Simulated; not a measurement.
# La3Ga, r2SCAN: a self-consistent calculation at fixed positions

Program: an electronic-structure code (development build), plane waves with its own PAW datasets. The cell is a known structure type with other elements put in, then strained and with its atoms displaced. It was generated, and needn't be a real material.

## Input

Lengths are in Å, energies in eV and positions fractional. Keys for the starting density, mixing and convergence are left out.

```yaml
crystal:
  lattice:
    - [4.856095, -0.038094, 0.123196]
    - [-0.038094, 4.862533, 0.083545]
    - [0.123196, 0.083545, 5.23096]
  atoms:
    - { symbol: La, position: [0.044161, 0.510157, 0.49663] }
    - { symbol: La, position: [0.489111, 0.002327, 0.502424] }
    - { symbol: La, position: [0.504012, 0.528333, 0.012056] }
    - { symbol: Ga, position: [0.03904, 0.06415, 0.088824] }
kpoints:
  mp_grid: { grid: [4, 4, 4], shift: [0.5, 0.5, 0.5] }
magnetization:
  spin_polarized: false
scf:
  occupations: { method: methfessel_paxton, width: 0.0184 }
  lower_state_search: "off"
hamiltonian:
  pseudopotentials: { kind: paw }
  xc: r2scan
basis:
  ecutwfc: 500
```

## Result

- Free energy: -22585.2123 eV per cell, -5646.3031 eV per atom (its zero depends on the PAW datasets)
- Energy extrapolated to zero smearing: -22585.2123 eV per cell
- Valence electrons: 46
- k-points at the start of the run: 32
- Spin: not polarised

Electrons near each atom are the smooth valence density's integral over a sphere (radii in Å: La 1.40, Ga 1.40). The spheres may overlap, only waves up to 11 Å⁻¹ are summed, and the values aren't ionic charges.

| Atom | Electrons |
|---|---|
| La 1 | 8.36 |
| La 2 | 8.35 |
| La 3 | 8.29 |
| Ga 4 | 11.96 |

Long-wave Fourier components of the smooth valence density, as its integral over the cell times exp(-iG·r), in electrons:

| h k l | d, Å | Re | Im |
|---|---|---|---|
| 0 0 1 | 5.224 | 2.06 | -6.75 |
| 0 1 0 | 4.860 | 3.23 | -2.80 |
| 1 0 0 | 4.851 | 3.43 | -5.06 |
| 1 0 1 | 3.646 | 1.95 | -5.09 |
| 0 1 1 | 3.620 | 0.72 | -7.00 |
| 0 1 -1 | 3.500 | 4.86 | 1.59 |
| 1 0 -1 | 3.470 | 4.78 | 4.66 |
| 1 -1 0 | 3.463 | 4.92 | 2.93 |
| 1 1 0 | 3.405 | 3.22 | -5.51 |
| 1 1 1 | 2.932 | 14.2 | -10.5 |
| 1 -1 1 | 2.901 | 19.2 | -3.65 |
| 1 -1 -1 | 2.872 | 17.4 | 6.13 |
| 1 1 -1 | 2.779 | 18.6 | -2.22 |
| 0 0 2 | 2.612 | 12.6 | -7.86 |

This state isn't known to be the ground state.
